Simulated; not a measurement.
# F12Au2O4, r2SCAN: a self-consistent calculation at fixed positions

Program: an electronic-structure code (development build), plane waves with its own PAW datasets. The cell is strained, with displaced atoms. It was generated, and needn't be a real material.

## Input

Lengths are in Å, energies in eV and positions fractional. Keys for the starting density, mixing and convergence are left out.

```yaml
crystal:
  lattice:
    - [5.078655, 1.086783, -4.881451]
    - [-1.02029, 4.91933, -0.018602]
    - [4.838546, -1.042065, 4.771011]
  atoms:
    - { symbol: F, position: [0.202345, 0.769689, 0.882355] }
    - { symbol: F, position: [0.704942, 0.767365, 0.381479] }
    - { symbol: F, position: [0.294848, 0.235153, 0.61919] }
    - { symbol: F, position: [0.797765, 0.235006, 0.118629] }
    - { symbol: F, position: [0.052949, 0.953171, 0.250374] }
    - { symbol: F, position: [0.550211, 0.954394, 0.756309] }
    - { symbol: F, position: [0.450453, 0.051176, 0.246121] }
    - { symbol: F, position: [0.946961, 0.046414, 0.74327] }
    - { symbol: Au, position: [0.998409, 0.00281, 0.99925] }
    - { symbol: Au, position: [0.501101, 0.001756, 0.498378] }
    - { symbol: O, position: [0.493826, 0.426103, 0.04469] }
    - { symbol: O, position: [0.99129, 0.42659, 0.545949] }
    - { symbol: O, position: [0.008395, 0.572897, 0.454816] }
    - { symbol: O, position: [0.506706, 0.572514, 0.952519] }
    - { symbol: F, position: [0.158774, 0.324961, 0.069905] }
    - { symbol: F, position: [0.659273, 0.32719, 0.56694] }
    - { symbol: F, position: [0.338359, 0.68148, 0.430974] }
    - { symbol: F, position: [0.842041, 0.678093, 0.932861] }
kpoints:
  mp_grid: { grid: [3, 4, 3], shift: [0.0, 0.5, 0.5] }
magnetization:
  spin_polarized: false
scf:
  occupations: { method: fermi_dirac }
  lower_state_search: "off"
hamiltonian:
  pseudopotentials: { kind: paw }
  xc: r2scan
basis:
  ecutwfc: 500
```

## Result

- Free energy: -38285.4654 eV per cell, -2126.9703 eV per atom (its zero depends on the PAW datasets)
- Energy extrapolated to zero smearing: -38285.2567 eV per cell
- Valence electrons: 146
- k-points at the start of the run: 18
- Spin: not polarised

Electrons near each atom are the smooth valence density's integral over a sphere (radii in Å: F 0.96, Au 1.40, O 0.95). The spheres may overlap, only waves up to 11 Å⁻¹ are summed, and the values aren't ionic charges.

| Atom | Electrons |
|---|---|
| F 1 | 6.70 |
| F 2 | 6.70 |
| F 3 | 6.68 |
| F 4 | 6.71 |
| F 5 | 6.73 |
| F 6 | 6.70 |
| F 7 | 6.72 |
| F 8 | 6.72 |
| Au 9 | 18.91 |
| Au 10 | 18.79 |
| O 11 | 6.11 |
| O 12 | 6.12 |
| O 13 | 6.12 |
| O 14 | 6.11 |
| F 15 | 6.66 |
| F 16 | 6.65 |
| F 17 | 6.65 |
| F 18 | 6.66 |

Long-wave Fourier components of the smooth valence density, as the integral over the cell of the density times exp(-iG·r), in electrons:

| h k l | d, Å | Re | Im |
|---|---|---|---|
| 1 0 0 | 7.127 | 0.28 | 0.26 |
| 0 0 1 | 6.571 | 0.14 | -0.17 |
| 1 0 1 | 4.844 | 27.3 | 0.11 |
| 1 0 -1 | 4.818 | 28.8 | -0.12 |
| 0 1 0 | 4.802 | 27.8 | -0.50 |
| 0 1 -1 | 4.569 | 0.29 | 0.00 |
| 1 1 0 | 3.998 | 0.05 | 0.21 |
| 1 -1 0 | 3.967 | -0.17 | -0.13 |
| 1 1 -1 | 3.854 | 39.3 | -0.42 |
| 1 -1 1 | 3.839 | 36.0 | 0.73 |
| 2 0 0 | 3.564 | 32.8 | -0.03 |
| 0 1 1 | 3.427 | 0.03 | -0.08 |
| 0 0 2 | 3.285 | 32.5 | 0.13 |
| 0 1 -2 | 3.182 | 25.2 | -0.51 |

This state isn't known to be the ground state.
